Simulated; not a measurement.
# Ge2Au2Ho2, r2SCAN: a self-consistent calculation at fixed positions

Program: an electronic-structure code (development build), plane waves with its own PAW datasets. The cell is a known structure type with other elements put in, at an estimated volume. It was generated, and needn't be a real material.

## Input

Lengths are in Å, energies in eV and positions fractional. Keys for the starting density, mixing and convergence are left out.

```yaml
crystal:
  lattice:
    - [2.206729, 3.822165, 0.0]
    - [-2.206729, 3.822165, 0.0]
    - [0.0, 0.0, 7.314331]
  atoms:
    - { symbol: Ge, position: [0.3333, 0.3334, 0.825] }
    - { symbol: Ge, position: [0.6666, 0.6667, 0.325] }
    - { symbol: Au, position: [0.3333, 0.3334, 0.25] }
    - { symbol: Au, position: [0.6666, 0.6667, 0.75] }
    - { symbol: Ho, position: [0.0, 0.0, 0.0341] }
    - { symbol: Ho, position: [0.0, 0.0, 0.5341] }
kpoints:
  mp_grid: { grid: [5, 5, 3], shift: [0.0, 0.0, 0.5] }
magnetization:
  spin_polarized: false
scf:
  occupations: { method: fermi_dirac }
  lower_state_search: standard
hamiltonian:
  pseudopotentials: { kind: paw }
  xc: r2scan
basis:
  ecutwfc: 500
```

## Result

- Free energy: -57593.9205 eV per cell, -9598.9868 eV per atom (its zero depends on the PAW datasets)
- Energy extrapolated to zero smearing: -57593.5454 eV per cell
- Valence electrons: 108
- k-points at the start of the run: 24
- Spin: not polarised

Electrons near each atom are the smooth valence density's integral over a sphere (radii in Å: Ge 1.40, Au 1.40, Ho 1.40). The spheres may overlap, only waves up to 11 Å⁻¹ are summed, and the values aren't ionic charges.

| Atom | Electrons |
|---|---|
| Ge 1 | 13.13 |
| Ge 2 | 13.13 |
| Au 3 | 18.09 |
| Au 4 | 18.09 |
| Ho 5 | 18.90 |
| Ho 6 | 18.90 |

Long-wave Fourier components of the smooth valence density, as its integral over the cell times exp(-iG·r), in electrons:

| h k l | d, Å | Re | Im |
|---|---|---|---|
| 0 1 0 | 3.822 | 6.18 | 0.01 |
| 1 0 0 | 3.822 | 6.18 | -0.01 |
| 1 1 0 | 3.822 | 6.19 | 0.00 |
| 0 0 2 | 3.657 | -12.0 | 4.71 |
| 0 1 1 | 3.388 | -6.43 | -8.19 |
| 0 1 -1 | 3.388 | 6.43 | -8.19 |
| 1 0 1 | 3.388 | -6.43 | -8.19 |
| 1 0 -1 | 3.388 | 6.43 | -8.19 |
| 1 1 1 | 3.388 | 6.43 | 8.19 |
| 1 1 -1 | 3.388 | -6.43 | 8.19 |
| 0 1 2 | 2.642 | 38.0 | -17.5 |
| 0 1 -2 | 2.642 | 38.0 | 17.5 |
| 1 0 2 | 2.642 | 38.0 | -17.5 |
| 1 0 -2 | 2.642 | 38.0 | 17.5 |

This state isn't known to be the ground state.
